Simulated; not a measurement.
# RbNbO3, PBEsol: a self-consistent calculation at fixed positions

Program: an electronic-structure code (development build), plane waves with its own PAW datasets. The cell matches entry 1568981 of the Crystallography Open Database, at 0.988 times its volume per atom.

## Input

Lengths are in Å, energies in eV and positions fractional. Keys for the starting density, mixing and convergence are left out.

```yaml
crystal:
  lattice:
    - [-3.975034, 0.0, 0.0]
    - [0.0, -2.899126, 2.91986]
    - [0.0, 2.899126, 2.91986]
  atoms:
    - { symbol: Rb, position: [0.0, 0.0, 0.0] }
    - { symbol: Nb, position: [0.5, 0.5206, 0.5206] }
    - { symbol: O, position: [0.0, 0.4644, 0.4644] }
    - { symbol: O, position: [0.5, 0.9632, 0.4906] }
    - { symbol: O, position: [0.5, 0.4906, 0.9632] }
kpoints:
  mp_grid: { grid: [5, 5, 5], shift: [0.0, 0.5, 0.5] }
magnetization:
  spin_polarized: false
scf:
  occupations: { method: cold, width: 0.1367 }
  lower_state_search: "off"
hamiltonian:
  pseudopotentials: { kind: paw }
  xc: pbesol
basis:
  ecutwfc: 420
```

## Result

- Free energy: -9399.9133 eV per cell, -1879.9827 eV per atom (its zero depends on the PAW datasets)
- Energy extrapolated to zero smearing: -9399.9133 eV per cell
- Valence electrons: 40
- k-points at the start of the run: 27
- Spin: not polarised

Electrons near each atom are the smooth valence density's integral over a sphere (radii in Å: Rb 1.40, Nb 1.40, O 0.95). The spheres may overlap, only waves up to 11 Å⁻¹ are summed, and the values aren't ionic charges.

| Atom | Electrons |
|---|---|
| Rb 1 | 7.57 |
| Nb 2 | 12.20 |
| O 3 | 5.72 |
| O 4 | 5.74 |
| O 5 | 5.74 |

Long-wave Fourier components of the smooth valence density, as its integral over the cell times exp(-iG·r), in electrons:

| h k l | d, Å | Re | Im |
|---|---|---|---|
| 0 0 1 | 4.115 | -8.03 | 0.89 |
| 0 1 0 | 4.115 | -8.03 | 0.89 |
| 1 0 0 | 3.975 | -7.94 | 0.00 |
| 0 1 1 | 2.920 | 5.78 | -2.36 |
| 0 1 -1 | 2.899 | 6.10 | 0.00 |
| 1 0 1 | 2.859 | 5.99 | -2.57 |
| 1 0 -1 | 2.859 | 5.99 | 2.57 |
| 1 1 0 | 2.859 | 5.99 | -2.57 |
| 1 -1 0 | 2.859 | 5.99 | 2.57 |
| 1 1 1 | 2.353 | 8.39 | 5.04 |
| 1 -1 -1 | 2.353 | 8.39 | -5.04 |
| 1 1 -1 | 2.342 | 8.74 | 0.00 |
| 1 -1 1 | 2.342 | 8.74 | 0.00 |
| 0 0 2 | 2.057 | 14.6 | 2.18 |

This state isn't known to be the ground state.
